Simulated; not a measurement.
# Pt3CoMn12N4, PBE: a self-consistent calculation at fixed positions

Program: an electronic-structure code (development build), plane waves with its own PAW datasets. The cell is a crystal's, with a point defect. It was generated, and needn't be a real material.

## Input

Lengths are in Å, energies in eV and positions fractional. Keys for the starting density, mixing and convergence are left out.

```yaml
crystal:
  lattice:
    - [7.95447, -0.08573, -0.015875]
    - [-0.08573, 8.203623, 0.156566]
    - [-0.007938, 0.078283, 4.20273]
  atoms:
    - { symbol: Pt, position: [0.995628, 0.97335, 0.954092] }
    - { symbol: Pt, position: [0.979312, 0.491241, 0.96464] }
    - { symbol: Co, position: [0.511805, 0.974495, 0.958856] }
    - { symbol: Pt, position: [0.515702, 0.508832, 0.996194] }
    - { symbol: Mn, position: [0.982418, 0.236732, 0.474122] }
    - { symbol: Mn, position: [0.991481, 0.737158, 0.539795] }
    - { symbol: Mn, position: [0.498405, 0.261083, 0.46229] }
    - { symbol: Mn, position: [0.485639, 0.736533, 0.513052] }
    - { symbol: Mn, position: [0.262563, 0.998258, 0.521113] }
    - { symbol: Mn, position: [0.258142, 0.500093, 0.535347] }
    - { symbol: Mn, position: [0.761902, 0.006121, 0.505949] }
    - { symbol: Mn, position: [0.743293, 0.520522, 0.51564] }
    - { symbol: Mn, position: [0.250376, 0.266119, 0.963311] }
    - { symbol: Mn, position: [0.242436, 0.744588, 0.996556] }
    - { symbol: Mn, position: [0.763995, 0.229677, 0.023118] }
    - { symbol: Mn, position: [0.718753, 0.738958, 0.977021] }
    - { symbol: "N", position: [0.257052, 0.259492, 0.520786] }
    - { symbol: "N", position: [0.25398, 0.753378, 0.49128] }
    - { symbol: "N", position: [0.746294, 0.245047, 0.506126] }
    - { symbol: "N", position: [0.766856, 0.739935, 0.529279] }
kpoints:
  mp_grid: { grid: [3, 3, 4], shift: [0.5, 0.0, 0.5] }
magnetization:
  spin_polarized: false
scf:
  occupations: { method: gaussian, width: 0.1888 }
  lower_state_search: "off"
hamiltonian:
  pseudopotentials: { kind: paw }
  xc: pbe
total_charge: -1
basis:
  ecutwfc: 420
```

## Result

- Free energy: -90995.4380 eV per cell, -4549.7719 eV per atom (its zero depends on the PAW datasets)
- Energy extrapolated to zero smearing: -90995.0795 eV per cell
- Valence electrons: 272
- k-points at the start of the run: 18
- Spin: not polarised

Electrons near each atom are the smooth valence density's integral over a sphere (radii in Å: Pt 1.40, Co 1.39, Mn 1.40, N 1.02). The spheres may overlap, only waves up to 11 Å⁻¹ are summed, and the values aren't ionic charges.

| Atom | Electrons |
|---|---|
| Pt 1 | 16.86 |
| Pt 2 | 16.87 |
| Co 3 | 16.27 |
| Pt 4 | 16.94 |
| Mn 5 | 14.68 |
| Mn 6 | 15.00 |
| Mn 7 | 14.71 |
| Mn 8 | 14.81 |
| Mn 9 | 14.44 |
| Mn 10 | 14.65 |
| Mn 11 | 14.61 |
| Mn 12 | 14.92 |
| Mn 13 | 14.59 |
| Mn 14 | 14.46 |
| Mn 15 | 14.51 |
| Mn 16 | 14.77 |
| N 17 | 4.97 |
| N 18 | 4.98 |
| N 19 | 4.98 |
| N 20 | 5.11 |

Long-wave Fourier components of the smooth valence density, as its integral over the cell times exp(-iG·r), in electrons:

| h k l | d, Å | Re | Im |
|---|---|---|---|
| 0 1 0 | 8.198 | -4.34 | 6.96 |
| 1 0 0 | 7.953 | -1.79 | 6.03 |
| 1 -1 0 | 5.769 | 2.91 | 4.96 |
| 1 1 0 | 5.649 | 4.39 | -3.09 |
| 0 0 1 | 4.200 | -9.70 | 20.5 |
| 0 2 0 | 4.099 | -9.82 | -2.40 |
| 2 0 0 | 3.977 | -8.98 | 7.36 |
| 0 1 1 | 3.797 | -9.78 | 4.75 |
| 1 0 -1 | 3.719 | -5.16 | -1.71 |
| 1 0 1 | 3.709 | 3.48 | 7.72 |
| 0 1 -1 | 3.683 | 11.3 | 2.15 |
| 1 -2 0 | 3.675 | -12.6 | 4.37 |
| 1 2 0 | 3.613 | 9.66 | 2.66 |
| 2 -1 0 | 3.608 | -6.14 | -2.17 |

This state isn't known to be the ground state.
